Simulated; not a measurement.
# O6Hg2I2, a composed functional: a self-consistent calculation at fixed positions

Program: an electronic-structure code (development build), plane waves with its own PAW datasets. The cell is a known structure type with other elements put in, then strained and with its atoms displaced. It was generated, and needn't be a real material.

## Input

Lengths are in Å, energies in eV and positions fractional. Keys for the starting density, mixing and convergence are left out.

```yaml
crystal:
  lattice:
    - [5.642569, 0.015292, 0.022628]
    - [-2.808042, 4.918793, -0.020529]
    - [0.021356, -0.010042, 5.305932]
  atoms:
    - { symbol: O, position: [0.334026, 0.062355, 0.911375] }
    - { symbol: O, position: [0.239936, 0.340793, 0.392974] }
    - { symbol: O, position: [0.916993, 0.254848, 0.913298] }
    - { symbol: O, position: [0.656215, 0.90783, 0.430397] }
    - { symbol: O, position: [0.731537, 0.641297, 0.923377] }
    - { symbol: O, position: [0.08274, 0.747753, 0.434808] }
    - { symbol: Hg, position: [0.022815, 0.003354, 0.663185] }
    - { symbol: Hg, position: [0.981642, 0.990159, 0.154021] }
    - { symbol: I, position: [0.326551, 0.666529, 0.238112] }
    - { symbol: I, position: [0.655435, 0.316457, 0.754887] }
kpoints:
  mp_grid: { grid: [4, 4, 4], shift: [0.0, 0.0, 0.0] }
magnetization:
  spin_polarized: false
scf:
  occupations: { method: tetrahedron }
  lower_state_search: "off"
hamiltonian:
  pseudopotentials: { kind: paw }
  xc: { exchange: { pbe: 0.83, rpbe: 0.17 }, correlation: pbesol }
basis:
  ecutwfc: 420
```

## Result

- Free energy: -46107.9182 eV per cell, -4610.7918 eV per atom (its zero depends on the PAW datasets)
- Valence electrons: 110
- k-points at the start of the run: 36
- Spin: not polarised

Electrons near each atom are the smooth valence density's integral over a sphere (radii in Å: O 0.95, Hg 1.40, I 1.40). The spheres may overlap, only waves up to 11 Å⁻¹ are summed, and the values aren't ionic charges.

| Atom | Electrons |
|---|---|
| O 1 | 5.78 |
| O 2 | 5.76 |
| O 3 | 5.75 |
| O 4 | 5.67 |
| O 5 | 5.72 |
| O 6 | 5.73 |
| Hg 7 | 19.05 |
| Hg 8 | 18.96 |
| I 9 | 15.55 |
| I 10 | 15.72 |

Long-wave Fourier components of the smooth valence density, as its integral over the cell times exp(-iG·r), in electrons:

| h k l | d, Å | Re | Im |
|---|---|---|---|
| 0 0 1 | 5.306 | 2.15 | 0.88 |
| 0 1 0 | 4.926 | 23.7 | 0.63 |
| 1 0 0 | 4.908 | 22.3 | -1.41 |
| 1 -1 0 | 4.885 | 21.0 | -0.83 |
| 0 1 -1 | 3.617 | -23.9 | -7.29 |
| 1 0 1 | 3.612 | -20.4 | 5.79 |
| 1 -1 1 | 3.610 | 25.3 | -4.67 |
| 0 1 1 | 3.603 | 22.8 | -2.55 |
| 1 0 -1 | 3.594 | 19.3 | 7.40 |
| 1 -1 -1 | 3.578 | -24.6 | -3.11 |
| 1 1 0 | 2.845 | 32.3 | 0.27 |
| 1 -2 0 | 2.832 | 30.6 | -2.69 |
| 2 -1 0 | 2.821 | 32.1 | 0.74 |
| 0 0 2 | 2.653 | -14.5 | -0.71 |

This state isn't known to be the ground state.
